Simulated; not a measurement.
# Al4Th2, PBEsol: a self-consistent calculation at fixed positions

Program: an electronic-structure code (development build), plane waves with its own PAW datasets. The cell is strained, with displaced atoms. It was generated, and needn't be a real material.

## Input

Lengths are in Å, energies in eV and positions fractional. Keys for the starting density, mixing and convergence are left out.

```yaml
crystal:
  lattice:
    - [4.404422, -0.022373, 0.024802]
    - [-2.221587, 3.737865, -2.4e-05]
    - [0.047049, 0.027112, 8.419461]
  atoms:
    - { symbol: Al, position: [0.360765, 0.677772, 0.261969] }
    - { symbol: Al, position: [0.338346, 0.667198, 0.758104] }
    - { symbol: Al, position: [0.654891, 0.384934, 0.261809] }
    - { symbol: Al, position: [0.686326, 0.347714, 0.742102] }
    - { symbol: Th, position: [0.051856, 0.06215, 0.993394] }
    - { symbol: Th, position: [0.059804, 0.987436, 0.521788] }
kpoints:
  mp_grid: { grid: [5, 5, 2], shift: [0.0, 0.0, 0.0] }
magnetization:
  spin_polarized: false
scf:
  occupations: { method: fermi_dirac, width: 0.0604 }
  lower_state_search: "off"
hamiltonian:
  pseudopotentials: { kind: paw }
  xc: pbesol
basis:
  ecutwfc: 420
```

## Result

- Free energy: -28211.7272 eV per cell, -4701.9545 eV per atom (its zero depends on the PAW datasets)
- Energy extrapolated to zero smearing: -28211.7124 eV per cell
- Valence electrons: 36
- k-points at the start of the run: 26
- Spin: not polarised

Electrons near each atom are the smooth valence density's integral over a sphere (radii in Å: Al 1.40, Th 1.40). The spheres may overlap, only waves up to 11 Å⁻¹ are summed, and the values aren't ionic charges.

| Atom | Electrons |
|---|---|
| Al 1 | 2.28 |
| Al 2 | 2.38 |
| Al 3 | 2.30 |
| Al 4 | 2.37 |
| Th 5 | 8.48 |
| Th 6 | 8.54 |

Long-wave Fourier components of the smooth valence density, as the integral over the cell of the density times exp(-iG·r), in electrons:

| h k l | d, Å | Re | Im |
|---|---|---|---|
| 0 0 1 | 8.419 | -0.29 | 1.85 |
| 0 0 2 | 4.210 | 7.34 | -0.82 |
| 1 -1 0 | 3.809 | 9.03 | -2.22 |
| 1 0 0 | 3.775 | 8.11 | -3.74 |
| 0 1 0 | 3.727 | 8.05 | -1.35 |
| 1 -1 1 | 3.478 | 0.75 | 2.92 |
| 1 -1 -1 | 3.462 | 0.36 | 2.22 |
| 1 0 1 | 3.461 | 0.50 | 1.23 |
| 1 0 -1 | 3.428 | -0.14 | -0.96 |
| 0 1 1 | 3.416 | -0.06 | -1.20 |
| 0 1 -1 | 3.399 | -0.44 | -3.06 |
| 1 -1 2 | 2.833 | 6.13 | -1.68 |
| 1 0 2 | 2.829 | 6.63 | -2.83 |
| 1 -1 -2 | 2.815 | 6.99 | -0.58 |

This state isn't known to be the ground state.
